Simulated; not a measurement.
# Cu2La2Se2O2, PBE: a self-consistent calculation at fixed positions

Program: an electronic-structure code (development build), plane waves with its own PAW datasets. The cell is a slab in vacuum. It was generated, and needn't be a real material.

## Input

Lengths are in Å, energies in eV and positions fractional. Keys for the starting density, mixing and convergence are left out.

```yaml
crystal:
  lattice:
    - [3.882087, 0.0, 0.0]
    - [-0.120216, -8.529046, 0.0]
    - [0.0, 0.0, 13.951136]
  atoms:
    - { symbol: Cu, position: [0.243927, 0.492217, 0.066197] }
    - { symbol: Cu, position: [0.746698, 0.485613, 0.211464] }
    - { symbol: La, position: [0.262613, 0.115109, 0.212364] }
    - { symbol: La, position: [0.773654, 0.851825, 0.067706] }
    - { symbol: Se, position: [0.227191, 0.639313, 0.205638] }
    - { symbol: Se, position: [0.768025, 0.321542, 0.070537] }
    - { symbol: O, position: [0.248896, 0.997664, 0.066808] }
    - { symbol: O, position: [0.73016, 0.98843, 0.21693] }
kpoints:
  mp_grid: { grid: [5, 2, 1], shift: [0.5, 0.5, 0.0] }
magnetization:
  spin_polarized: false
scf:
  occupations: { method: fermi_dirac }
  lower_state_search: "off"
hamiltonian:
  pseudopotentials: { kind: paw }
  xc: pbe
basis:
  ecutwfc: 420
```

## Result

- Free energy: -37830.2958 eV per cell, -4728.7870 eV per atom (its zero depends on the PAW datasets)
- Energy extrapolated to zero smearing: -37830.2637 eV per cell
- Valence electrons: 104
- k-points at the start of the run: 5
- Spin: not polarised

Electrons near each atom are the smooth valence density's integral over a sphere (radii in Å: Cu 1.40, La 1.40, Se 1.40, O 0.95). The spheres may overlap, only waves up to 11 Å⁻¹ are summed, and the values aren't ionic charges.

| Atom | Electrons |
|---|---|
| Cu 1 | 18.60 |
| Cu 2 | 18.64 |
| La 3 | 8.43 |
| La 4 | 8.30 |
| Se 5 | 15.19 |
| Se 6 | 15.10 |
| O 7 | 5.68 |
| O 8 | 5.71 |

Long-wave Fourier components of the smooth valence density, as the integral over the cell of the density times exp(-iG·r), in electrons:

| h k l | d, Å | Re | Im |
|---|---|---|---|
| 0 0 1 | 13.951 | 58.7 | -70.3 |
| 0 1 0 | 8.529 | -28.5 | -2.78 |
| 0 1 1 | 7.277 | -15.1 | 14.7 |
| 0 1 -1 | 7.277 | -17.5 | -25.1 |
| 0 0 2 | 6.976 | -10.5 | -58.4 |
| 0 1 2 | 5.400 | 0.92 | 9.34 |
| 0 1 -2 | 5.400 | 6.84 | -26.0 |
| 0 0 3 | 4.650 | -16.8 | -9.63 |
| 0 2 0 | 4.264 | 31.7 | 2.61 |
| 0 1 3 | 4.083 | -2.89 | -2.96 |
| 0 1 -3 | 4.083 | 16.8 | -7.90 |
| 0 2 1 | 4.078 | 8.36 | -11.9 |
| 0 2 -1 | 4.078 | 22.2 | 35.5 |
| 1 0 0 | 3.882 | 3.28 | -0.04 |

This state isn't known to be the ground state.
